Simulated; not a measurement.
# NC2O2AsH4, PBE: a self-consistent calculation at fixed positions

Program: an electronic-structure code (development build), plane waves with its own PAW datasets. The system is an isolated atom, molecule or cluster in a periodic box.

## Input

Lengths are in Å, energies in eV and positions fractional. Keys for the starting density, mixing and convergence are left out.

```yaml
crystal:
  lattice:
    - [12.72106, 0.0, 0.0]
    - [0.0, 10.838225, 0.0]
    - [0.0, 0.0, 14.318534]
  atoms:
    - { symbol: "N", position: [0.388721907, 0.411060601, 0.688853101] }
    - { symbol: C, position: [0.435600043, 0.464893099, 0.633864911] }
    - { symbol: O, position: [0.487596077, 0.528447322, 0.558229349] }
    - { symbol: C, position: [0.430086412, 0.517885023, 0.476266364] }
    - { symbol: O, position: [0.479569332, 0.574360888, 0.402787593] }
    - { symbol: As, position: [0.588436728, 0.482667271, 0.358436681] }
    - { symbol: H, position: [0.350219827, 0.55716664, 0.484698337] }
    - { symbol: H, position: [0.41538146, 0.41709618, 0.459160902] }
    - { symbol: H, position: [0.649780173, 0.588939399, 0.311146899] }
    - { symbol: H, position: [0.648511966, 0.482693983, 0.448348891] }
kpoints:
  mp_grid: { grid: [1, 1, 1], shift: [0.0, 0.0, 0.0] }
magnetization:
  spin_polarized: false
scf:
  occupations: { method: fermi_dirac }
  lower_state_search: "off"
hamiltonian:
  pseudopotentials: { kind: paw }
  xc: pbe
basis:
  ecutwfc: 420
```

## Result

- Free energy: -6935.9378 eV per cell, -693.5938 eV per atom (its zero depends on the PAW datasets)
- Energy extrapolated to zero smearing: -6935.9378 eV per cell
- Valence electrons: 44
- k-points at the start of the run: 1
- Spin: not polarised

Electrons near each atom are the smooth valence density's integral over a sphere (radii in Å: N 1.02, C 1.06, O 0.95, As 1.40, H 0.66). The spheres may overlap, only waves up to 11 Å⁻¹ are summed, and the values aren't ionic charges.

| Atom | Electrons |
|---|---|
| N 1 | 5.27 |
| C 2 | 4.92 |
| O 3 | 5.90 |
| C 4 | 5.09 |
| O 5 | 5.90 |
| As 6 | 14.61 |
| H 7 | 0.87 |
| H 8 | 0.85 |
| H 9 | 0.68 |
| H 10 | 0.72 |

Long-wave Fourier components of the smooth valence density, as its integral over the cell times exp(-iG·r), in electrons:

| h k l | d, Å | Re | Im |
|---|---|---|---|
| 0 0 1 | 14.319 | -31.0 | -7.20 |
| 1 0 0 | 12.721 | -37.5 | 0.35 |
| 0 1 0 | 10.838 | -40.3 | -0.63 |
| 1 0 1 | 9.510 | 36.9 | 6.28 |
| 1 0 -1 | 9.510 | 16.7 | -5.92 |
| 0 1 1 | 8.642 | 32.0 | 6.08 |
| 0 1 -1 | 8.642 | 25.2 | -8.25 |
| 1 1 0 | 8.250 | 33.5 | -0.95 |
| 1 -1 0 | 8.250 | 35.4 | -0.90 |
| 0 0 2 | 7.159 | 4.54 | 11.1 |
| 1 1 1 | 7.148 | -36.8 | -6.77 |
| 1 1 -1 | 7.148 | -13.1 | 9.70 |
| 1 -1 1 | 7.148 | -31.2 | -4.96 |
| 1 -1 -1 | 7.148 | -18.2 | 2.61 |

This state isn't known to be the ground state.
